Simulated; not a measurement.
# Zr3Sb2La, r2SCAN: a self-consistent calculation at fixed positions

Program: an electronic-structure code (development build), plane waves with its own PAW datasets. The cell is a stack of two films. It was generated, and needn't be a real material.

## Input

Lengths are in Å, energies in eV and positions fractional. Keys for the starting density, mixing and convergence are left out.

```yaml
crystal:
  lattice:
    - [4.496538, -0.008215, -0.025568]
    - [-0.008215, 4.485486, -0.002335]
    - [-0.04891, -0.004467, 8.701295]
  atoms:
    - { symbol: Zr, position: [0.992041, 0.134307, 0.373377] }
    - { symbol: Zr, position: [0.557587, 0.581968, 0.380295] }
    - { symbol: Zr, position: [0.508842, 0.05293, 0.135314] }
    - { symbol: Sb, position: [0.035114, 0.547111, 0.138486] }
    - { symbol: La, position: [0.675984, 0.945402, 0.735284] }
    - { symbol: Sb, position: [0.200937, 0.437485, 0.749959] }
kpoints:
  mp_grid: { grid: [4, 4, 2], shift: [0.5, 0.0, 0.0] }
magnetization:
  spin_polarized: false
scf:
  occupations: { method: fermi_dirac, width: 0.0575 }
  lower_state_search: "off"
hamiltonian:
  pseudopotentials: { kind: paw }
  xc: r2scan
basis:
  ecutwfc: 500
```

## Result

- Free energy: -31849.3117 eV per cell, -5308.2186 eV per atom (its zero depends on the PAW datasets)
- Energy extrapolated to zero smearing: -31849.2850 eV per cell
- Valence electrons: 77
- k-points at the start of the run: 16
- Spin: not polarised

Electrons near each atom are the smooth valence density's integral over a sphere (radii in Å: Zr 1.40, Sb 1.40, La 1.40). The spheres may overlap, only waves up to 11 Å⁻¹ are summed, and the values aren't ionic charges.

| Atom | Electrons |
|---|---|
| Zr 1 | 10.09 |
| Zr 2 | 10.04 |
| Zr 3 | 9.97 |
| Sb 4 | 13.23 |
| La 5 | 8.21 |
| Sb 6 | 13.21 |

Long-wave Fourier components of the smooth valence density, as its integral over the cell times exp(-iG·r), in electrons:

| h k l | d, Å | Re | Im |
|---|---|---|---|
| 0 0 1 | 8.701 | -0.34 | -10.6 |
| 1 0 0 | 4.496 | 3.92 | -3.71 |
| 0 1 0 | 4.486 | -9.30 | -3.78 |
| 0 0 2 | 4.350 | -20.8 | -3.95 |
| 1 0 -1 | 4.013 | -3.98 | -1.99 |
| 0 1 -1 | 3.989 | -2.33 | 2.79 |
| 0 1 1 | 3.985 | 0.02 | 0.20 |
| 1 0 1 | 3.976 | 7.83 | -6.21 |
| 1 -1 0 | 3.181 | -5.05 | 16.9 |
| 1 1 0 | 3.170 | -14.7 | 7.90 |
| 1 0 -2 | 3.144 | 1.49 | 7.60 |
| 0 1 -2 | 3.124 | 2.27 | 1.39 |
| 0 1 2 | 3.121 | 7.37 | 3.32 |
| 1 0 2 | 3.109 | -5.49 | 3.45 |

This state isn't known to be the ground state.
